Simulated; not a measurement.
# GdSi2, PBE: a self-consistent calculation at fixed positions

Program: an electronic-structure code (development build), plane waves with its own PAW datasets. The cell is disordered. It was generated, and needn't be a real material.

## Input

Lengths are in Å, energies in eV and positions fractional. Keys for the starting density, mixing and convergence are left out.

```yaml
crystal:
  lattice:
    - [3.935995, 0.256046, -0.377779]
    - [-0.63319, 3.856717, 0.303477]
    - [-0.484103, -0.035402, 4.446231]
  atoms:
    - { symbol: Gd, position: [0.748771, 0.750374, 0.692422] }
    - { symbol: Si, position: [0.139718, 0.317887, 0.408112] }
    - { symbol: Si, position: [0.357738, 0.182931, 0.976605] }
kpoints:
  mp_grid: { grid: [5, 5, 4], shift: [0.0, 0.0, 0.0] }
magnetization:
  spin_polarized: false
scf:
  occupations: { method: fermi_dirac }
  lower_state_search: "off"
hamiltonian:
  pseudopotentials: { kind: paw }
  xc: pbe
basis:
  ecutwfc: 420
```

## Result

- Free energy: -10597.2978 eV per cell, -3532.4326 eV per atom (its zero depends on the PAW datasets)
- Energy extrapolated to zero smearing: -10596.8894 eV per cell
- Valence electrons: 26
- k-points at the start of the run: 51
- Spin: not polarised

Electrons near each atom are the smooth valence density's integral over a sphere (radii in Å: Gd 1.40, Si 1.40). The spheres may overlap, only waves up to 11 Å⁻¹ are summed, and the values aren't ionic charges.

| Atom | Electrons |
|---|---|
| Gd 1 | 15.89 |
| Si 2 | 3.26 |
| Si 3 | 3.26 |

Long-wave Fourier components of the smooth valence density, as its integral over the cell times exp(-iG·r), in electrons:

| h k l | d, Å | Re | Im |
|---|---|---|---|
| 0 0 1 | 4.370 | -4.47 | 11.8 |
| 0 1 0 | 3.890 | 0.02 | 9.25 |
| 1 0 0 | 3.865 | -0.07 | 9.70 |
| 1 0 -1 | 3.225 | 9.29 | -3.43 |
| 0 1 1 | 3.008 | -9.40 | -3.53 |
| 1 -1 0 | 2.872 | 10.9 | 0.11 |
| 0 1 -1 | 2.813 | 10.3 | -3.91 |
| 1 0 1 | 2.649 | -9.84 | -3.81 |
| 1 -1 -1 | 2.649 | -3.58 | -9.76 |
| 1 1 0 | 2.627 | -10.4 | -0.06 |
| 1 1 -1 | 2.344 | 2.86 | 7.67 |
| 1 -1 1 | 2.210 | -2.64 | 6.78 |
| 0 0 2 | 2.185 | -5.41 | -4.78 |
| 1 1 1 | 2.169 | 2.64 | -6.87 |

This state isn't known to be the ground state.
